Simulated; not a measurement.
# Pr6Si5O4, PBE: a self-consistent calculation at fixed positions

Program: an electronic-structure code (development build), plane waves with its own PAW datasets. The system is an isolated atom, molecule or cluster in a periodic box.

## Input

Lengths are in Å, energies in eV and positions fractional. Keys for the starting density, mixing and convergence are left out.

```yaml
crystal:
  lattice:
    - [17.962168, 0.0, 0.0]
    - [0.0, 17.962168, 0.0]
    - [0.0, 0.0, 17.962168]
  atoms:
    - { symbol: Pr, position: [0.3967274, 0.3967274, 0.562498915] }
    - { symbol: Si, position: [0.3967274, 0.3967274, 0.402779465] }
    - { symbol: O, position: [0.3967274, 0.5, 0.624997831] }
    - { symbol: Pr, position: [0.3967274, 0.6032726, 0.562498915] }
    - { symbol: Si, position: [0.3967274, 0.6032726, 0.402779465] }
    - { symbol: Pr, position: [0.5, 0.5, 0.340280549] }
    - { symbol: Pr, position: [0.6032726, 0.3967274, 0.562498915] }
    - { symbol: Si, position: [0.5, 0.5, 0.5] }
    - { symbol: Si, position: [0.6032726, 0.3967274, 0.402779465] }
    - { symbol: Pr, position: [0.5, 0.5, 0.687496746] }
    - { symbol: O, position: [0.5, 0.3967274, 0.624997831] }
    - { symbol: O, position: [0.6032726, 0.5, 0.624997831] }
    - { symbol: Pr, position: [0.6032726, 0.6032726, 0.562498915] }
    - { symbol: Si, position: [0.6032726, 0.6032726, 0.402779465] }
    - { symbol: O, position: [0.5, 0.6032726, 0.624997831] }
kpoints:
  mp_grid: { grid: [1, 1, 1], shift: [0.0, 0.0, 0.0] }
magnetization:
  spin_polarized: false
scf:
  occupations: { method: gaussian, width: 0.1829 }
  lower_state_search: "off"
hamiltonian:
  pseudopotentials: { kind: paw }
  xc: pbe
basis:
  ecutwfc: 420
```

## Result

- Free energy: -47050.8786 eV per cell, -3136.7252 eV per atom (its zero depends on the PAW datasets)
- Energy extrapolated to zero smearing: -47050.0367 eV per cell
- Valence electrons: 122
- k-points at the start of the run: 1
- Spin: not polarised

Electrons near each atom are the smooth valence density's integral over a sphere (radii in Å: Pr 1.40, Si 1.40, O 0.95). The spheres may overlap, only waves up to 11 Å⁻¹ are summed, and the values aren't ionic charges.

| Atom | Electrons |
|---|---|
| Pr 1 | 10.68 |
| Si 2 | 2.93 |
| O 3 | 5.75 |
| Pr 4 | 10.68 |
| Si 5 | 2.93 |
| Pr 6 | 10.54 |
| Pr 7 | 10.68 |
| Si 8 | 3.32 |
| Si 9 | 2.93 |
| Pr 10 | 10.86 |
| O 11 | 5.75 |
| O 12 | 5.75 |
| Pr 13 | 10.68 |
| Si 14 | 2.93 |
| O 15 | 5.75 |

Long-wave Fourier components of the smooth valence density, as its integral over the cell times exp(-iG·r), in electrons:

| h k l | d, Å | Re | Im |
|---|---|---|---|
| 0 0 1 | 17.962 | -91.9 | 27.5 |
| 0 1 0 | 17.962 | -103 | 0.00 |
| 1 0 0 | 17.962 | -103 | 0.00 |
| 0 1 1 | 12.701 | 76.3 | -23.7 |
| 0 1 -1 | 12.701 | 76.3 | 23.7 |
| 1 0 1 | 12.701 | 76.3 | -23.7 |
| 1 0 -1 | 12.701 | 76.3 | 23.7 |
| 1 1 0 | 12.701 | 87.8 | 0.00 |
| 1 -1 0 | 12.701 | 87.8 | 0.00 |
| 1 1 1 | 10.370 | -63.7 | 20.4 |
| 1 1 -1 | 10.370 | -63.7 | -20.4 |
| 1 -1 1 | 10.370 | -63.7 | 20.4 |
| 1 -1 -1 | 10.370 | -63.7 | -20.4 |
| 0 0 2 | 8.981 | 28.1 | -39.6 |

This state isn't known to be the ground state.
